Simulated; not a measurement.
# Ba2CrBrO2, HSE06: a self-consistent calculation at fixed positions

Program: an electronic-structure code (development build), plane waves with its own PAW datasets. The cell is a known structure type with other elements put in, at an estimated volume. It was generated, and needn't be a real material.

## Input

Lengths are in Å, energies in eV and positions fractional. Keys for the starting density, mixing and convergence are left out.

```yaml
crystal:
  lattice:
    - [4.299986, 0.0, 0.0]
    - [-2.149993, 3.723902, 0.0]
    - [-2.149993, 1.241301, 9.849147]
  atoms:
    - { symbol: Ba, position: [0.7475, 0.2525, 0.2425] }
    - { symbol: Ba, position: [0.2525, 0.7475, 0.7575] }
    - { symbol: Cr, position: [0.5, 0.5, 0.5], spin: 3.0 }
    - { symbol: Br, position: [0.0, 0.0, 0.0] }
    - { symbol: O, position: [0.439, 0.561, 0.317] }
    - { symbol: O, position: [0.561, 0.439, 0.683] }
kpoints:
  mp_grid: { grid: [3, 3, 1], shift: [0, 0, 0] }
magnetization:
  spin_polarized: true
scf:
  occupations: { method: fermi_dirac }
hamiltonian:
  pseudopotentials: { kind: paw }
  xc: hse06
basis:
  ecutwfc: 420
```

## Result

The hybrid ran on the mesh above. Its free energy and density were then corrected to a 5×5×2 mesh, by adding the change that a PBE run showed between the two meshes.

- Free energy: -19212.3444 eV per cell, -3202.0574 eV per atom (its zero depends on the PAW datasets)
- Valence electrons: 53
- k-points at the start of the run: 4
- Spin: collinear
- Total spin moment of the cell: about 3.5 μB

Electrons near each atom are the smooth valence density's integral over a sphere (radii in Å: Ba 1.40, Cr 1.40, Br 1.40, O 0.95). The spheres may overlap, only waves up to 11 Å⁻¹ are summed, and the values aren't ionic charges. The spin moments are the program's own, from other spheres that don't overlap.

| Atom | Electrons | Spin moment, μB |
|---|---|---|
| Ba 1 | 7.39 | 0.00 |
| Ba 2 | 7.39 | 0.00 |
| Cr 3 | 13.88 | 2.52 |
| Br 4 | 6.14 | 0.00 |
| O 5 | 5.75 | -0.04 |
| O 6 | 5.75 | -0.04 |

Long-wave Fourier components of the smooth valence density, as its integral over the cell times exp(-iG·r), in electrons:

| h k l | d, Å | Re | Im |
|---|---|---|---|
| 0 0 1 | 9.849 | -10.9 | 0.00 |
| 0 0 2 | 4.925 | -3.13 | 0.00 |
| 0 1 0 | 3.695 | -16.2 | 0.00 |
| 1 0 0 | 3.695 | -16.2 | 0.00 |
| 1 -1 -1 | 3.695 | -16.2 | 0.00 |
| 0 1 1 | 3.611 | 12.3 | 0.00 |
| 1 0 -1 | 3.611 | 12.3 | 0.00 |
| 1 -1 0 | 3.611 | 12.3 | 0.00 |
| 0 1 -1 | 3.325 | 21.9 | 0.00 |
| 1 0 1 | 3.325 | 21.9 | 0.00 |
| 1 -1 -2 | 3.325 | 21.9 | 0.00 |
| 0 0 3 | 3.283 | 1.51 | 0.00 |
| 0 1 2 | 3.151 | -3.76 | 0.00 |
| 1 0 -2 | 3.151 | -3.76 | 0.00 |

This state isn't known to be the ground state. A hybrid can settle in a wrong state on a partly filled d or f shell, so these values are doubtful.
